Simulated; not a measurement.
# CeRuTe2, a composed functional +U: a self-consistent calculation at fixed positions

Program: an electronic-structure code (development build), plane waves with its own PAW datasets. The cell is a known structure type with other elements put in, then strained and with its atoms displaced. It was generated, and needn't be a real material.

## Input

Lengths are in Å, energies in eV and positions fractional. Keys for the starting density, mixing and convergence are left out.

```yaml
crystal:
  lattice:
    - [4.248476, -0.067573, -0.031893]
    - [-2.182758, 3.750489, -0.047035]
    - [-2.201647, 1.140656, 7.96732]
  atoms:
    - { symbol: Ce, position: [0.037175, 0.013104, 0.992898] }
    - { symbol: Ru, position: [0.51003, 0.592893, 0.489734] }
    - { symbol: Te, position: [0.310918, 0.794321, 0.799684] }
    - { symbol: Te, position: [0.708005, 0.237625, 0.212218] }
kpoints:
  mp_grid: { grid: [5, 5, 3], shift: [0.0, 0.0, 0.5] }
magnetization:
  spin_polarized: false
scf:
  occupations: { method: fermi_dirac }
hamiltonian:
  pseudopotentials: { kind: paw }
  xc:
    exchange: { pbe: { weight: 1.0, kappa: 0.774, mu: 0.2022 } }
    correlation: { pbe: { weight: 1.0, beta: 0.0621 } }
  hubbard:
    projectors: all-electron-ortho-atomic
    sites:
      - { species: Ce, l: f, u_eff: 5.59 }
      - { species: Ru, l: d, u_eff: 2.89 }
basis:
  ecutwfc: 420
```

## Result

- Free energy: -26352.2141 eV per cell, -6588.0535 eV per atom (its zero depends on the PAW datasets)
- Energy extrapolated to zero smearing: -26352.1246 eV per cell
- Valence electrons: 60
- k-points at the start of the run: 38
- Spin: not polarised

Electrons near each atom are the smooth valence density's integral over a sphere (radii in Å: Ce 1.40, Ru 1.40, Te 1.40). The spheres may overlap, only waves up to 11 Å⁻¹ are summed, and the values aren't ionic charges.

| Atom | Electrons |
|---|---|
| Ce 1 | 9.48 |
| Ru 2 | 14.52 |
| Te 3 | 14.29 |
| Te 4 | 14.22 |

Eigenvalues of the Hubbard occupation matrices (for one spin):

- Ce 1 4f: 0.00 0.01 0.01 0.01 0.02 0.03 0.43
- Ru 2 4d: 0.14 0.66 0.97 0.98 0.98

Long-wave Fourier components of the smooth valence density, as its integral over the cell times exp(-iG·r), in electrons:

| h k l | d, Å | Re | Im |
|---|---|---|---|
| 0 0 1 | 7.968 | 3.37 | -0.81 |
| 0 0 2 | 3.984 | -1.23 | 3.63 |
| 1 -1 -1 | 3.692 | -6.99 | -6.40 |
| 0 1 0 | 3.689 | 0.62 | 5.33 |
| 1 0 0 | 3.579 | -12.3 | -0.29 |
| 1 -1 0 | 3.571 | -5.96 | 3.76 |
| 0 1 1 | 3.513 | -3.75 | -3.02 |
| 1 0 -1 | 3.509 | -4.92 | -2.53 |
| 0 1 -1 | 3.203 | 32.8 | -8.01 |
| 1 -1 -2 | 3.165 | 32.0 | 4.75 |
| 1 0 1 | 3.066 | 30.1 | -2.38 |
| 1 -1 1 | 2.950 | -11.2 | -5.85 |
| 1 0 -2 | 2.937 | -9.33 | 0.33 |
| 0 1 2 | 2.886 | -16.2 | 6.29 |

This state isn't known to be the ground state.
